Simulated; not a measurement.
# Fe4Si2, PBE: a self-consistent calculation at fixed positions

Program: an electronic-structure code (development build), plane waves with its own PAW datasets. The cell is strained, with displaced atoms. It was generated, and needn't be a real material.

## Input

Lengths are in Å, energies in eV and positions fractional. Keys for the starting density, mixing and convergence are left out.

```yaml
crystal:
  lattice:
    - [2.042426, 3.528337, 0.042493]
    - [-2.022441, 3.516799, 0.001328]
    - [0.051659, 0.031749, 5.290713]
  atoms:
    - { symbol: Fe, position: [0.97747, 0.997262, 0.009654] }
    - { symbol: Fe, position: [0.960225, 0.006626, 0.508154] }
    - { symbol: Fe, position: [0.349978, 0.349652, 0.787287] }
    - { symbol: Fe, position: [0.655889, 0.678277, 0.209772] }
    - { symbol: Si, position: [0.344241, 0.314, 0.277609] }
    - { symbol: Si, position: [0.680896, 0.675467, 0.716768] }
kpoints:
  mp_grid: { grid: [5, 5, 4], shift: [0.5, 0.5, 0.0] }
magnetization:
  spin_polarized: false
scf:
  occupations: { method: fermi_dirac }
  lower_state_search: "off"
hamiltonian:
  pseudopotentials: { kind: paw }
  xc: pbe
basis:
  ecutwfc: 420
```

## Result

- Free energy: -19193.5096 eV per cell, -3198.9183 eV per atom (its zero depends on the PAW datasets)
- Energy extrapolated to zero smearing: -19193.2864 eV per cell
- Valence electrons: 72
- k-points at the start of the run: 51
- Spin: not polarised

Electrons near each atom are the smooth valence density's integral over a sphere (radii in Å: Fe 1.40, Si 1.40). The spheres may overlap, only waves up to 11 Å⁻¹ are summed, and the values aren't ionic charges.

| Atom | Electrons |
|---|---|
| Fe 1 | 15.76 |
| Fe 2 | 15.80 |
| Fe 3 | 15.98 |
| Fe 4 | 15.99 |
| Si 5 | 3.62 |
| Si 6 | 3.63 |

Long-wave Fourier components of the smooth valence density, as its integral over the cell times exp(-iG·r), in electrons:

| h k l | d, Å | Re | Im |
|---|---|---|---|
| 0 0 1 | 5.290 | 5.82 | -0.08 |
| 1 0 0 | 3.529 | 8.55 | 5.27 |
| 1 1 0 | 3.522 | 12.5 | 5.75 |
| 0 1 0 | 3.512 | 10.8 | 0.78 |
| 1 0 1 | 2.968 | 13.6 | -1.38 |
| 1 1 1 | 2.948 | -20.4 | 1.46 |
| 0 1 -1 | 2.941 | -19.7 | 2.94 |
| 1 1 -1 | 2.916 | 16.4 | -2.44 |
| 0 1 1 | 2.911 | 14.4 | -0.81 |
| 1 0 -1 | 2.904 | -18.9 | -0.71 |
| 0 0 2 | 2.645 | 0.94 | -2.78 |
| 1 0 2 | 2.140 | 33.8 | 1.49 |
| 1 1 2 | 2.127 | 16.7 | 1.40 |
| 0 1 -2 | 2.124 | 18.6 | 1.68 |

This state isn't known to be the ground state.
